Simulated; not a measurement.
# Mo8Co7, a composed functional: a self-consistent calculation at fixed positions

Program: an electronic-structure code (development build), plane waves with its own PAW datasets. The system is an isolated atom, molecule or cluster in a periodic box.

## Input

Lengths are in Å, energies in eV and positions fractional. Keys for the starting density, mixing and convergence are left out.

```yaml
crystal:
  lattice:
    - [13.145266, 0.0, 0.0]
    - [0.0, 14.072523, 0.0]
    - [0.0, 0.0, 12.908398]
  atoms:
    - { symbol: Mo, position: [0.498712915, 0.538583987, 0.527487616] }
    - { symbol: Mo, position: [0.559597833, 0.639145614, 0.69845389] }
    - { symbol: Co, position: [0.467948256, 0.537035421, 0.33344621] }
    - { symbol: Mo, position: [0.354591936, 0.672546171, 0.588999626] }
    - { symbol: Co, position: [0.523864065, 0.451531552, 0.699565101] }
    - { symbol: Co, position: [0.537407217, 0.724418044, 0.528681397] }
    - { symbol: Co, position: [0.672117416, 0.49833252, 0.451606106] }
    - { symbol: Mo, position: [0.295021297, 0.578974083, 0.407356466] }
    - { symbol: Mo, position: [0.600217413, 0.655175305, 0.36679642] }
    - { symbol: Mo, position: [0.425755909, 0.344711858, 0.581727712] }
    - { symbol: Co, position: [0.315419445, 0.488196673, 0.58085837] }
    - { symbol: Mo, position: [0.704978703, 0.507462335, 0.648660662] }
    - { symbol: Co, position: [0.534044074, 0.396419957, 0.414974434] }
    - { symbol: Mo, position: [0.386719818, 0.275581956, 0.376433022] }
    - { symbol: Co, position: [0.323018112, 0.426103068, 0.300434899] }
kpoints:
  mp_grid: { grid: [1, 1, 1], shift: [0.0, 0.0, 0.0] }
magnetization:
  spin_polarized: false
scf:
  occupations: { method: fermi_dirac }
  lower_state_search: "off"
hamiltonian:
  pseudopotentials: { kind: paw }
  xc: { exchange: { slater: 0.82, rpw86: 0.18 }, correlation: pbe }
total_charge: -1
basis:
  ecutwfc: 420
```

## Result

- Free energy: -73988.3610 eV per cell, -4932.5574 eV per atom (its zero depends on the PAW datasets)
- Energy extrapolated to zero smearing: -73987.6119 eV per cell
- Valence electrons: 232
- k-points at the start of the run: 1
- Spin: not polarised

Electrons near each atom are the smooth valence density's integral over a sphere (radii in Å: Mo 1.40, Co 1.39). The spheres may overlap, only waves up to 11 Å⁻¹ are summed, and the values aren't ionic charges.

| Atom | Electrons |
|---|---|
| Mo 1 | 12.64 |
| Mo 2 | 12.39 |
| Co 3 | 16.65 |
| Mo 4 | 12.35 |
| Co 5 | 16.46 |
| Co 6 | 16.49 |
| Co 7 | 16.44 |
| Mo 8 | 12.35 |
| Mo 9 | 12.40 |
| Mo 10 | 12.38 |
| Co 11 | 16.44 |
| Mo 12 | 12.31 |
| Co 13 | 16.53 |
| Mo 14 | 12.31 |
| Co 15 | 16.30 |

Long-wave Fourier components of the smooth valence density, as its integral over the cell times exp(-iG·r), in electrons:

| h k l | d, Å | Re | Im |
|---|---|---|---|
| 0 1 0 | 14.072 | -168 | 15.6 |
| 1 0 0 | 13.145 | -163 | -21.8 |
| 0 0 1 | 12.908 | -159 | -3.98 |
| 1 1 0 | 9.606 | 96.4 | 0.15 |
| 1 -1 0 | 9.606 | 129 | 23.9 |
| 0 1 1 | 9.513 | 96.5 | -12.7 |
| 0 1 -1 | 9.513 | 128 | -16.5 |
| 1 0 1 | 9.210 | 91.1 | 14.3 |
| 1 0 -1 | 9.210 | 131 | 14.4 |
| 1 1 1 | 7.706 | -39.1 | 12.4 |
| 1 1 -1 | 7.706 | -93.0 | -6.59 |
| 1 -1 1 | 7.706 | -74.5 | -26.3 |
| 1 -1 -1 | 7.706 | -86.9 | -7.61 |
| 0 2 0 | 7.036 | 58.0 | -7.74 |

This state isn't known to be the ground state.
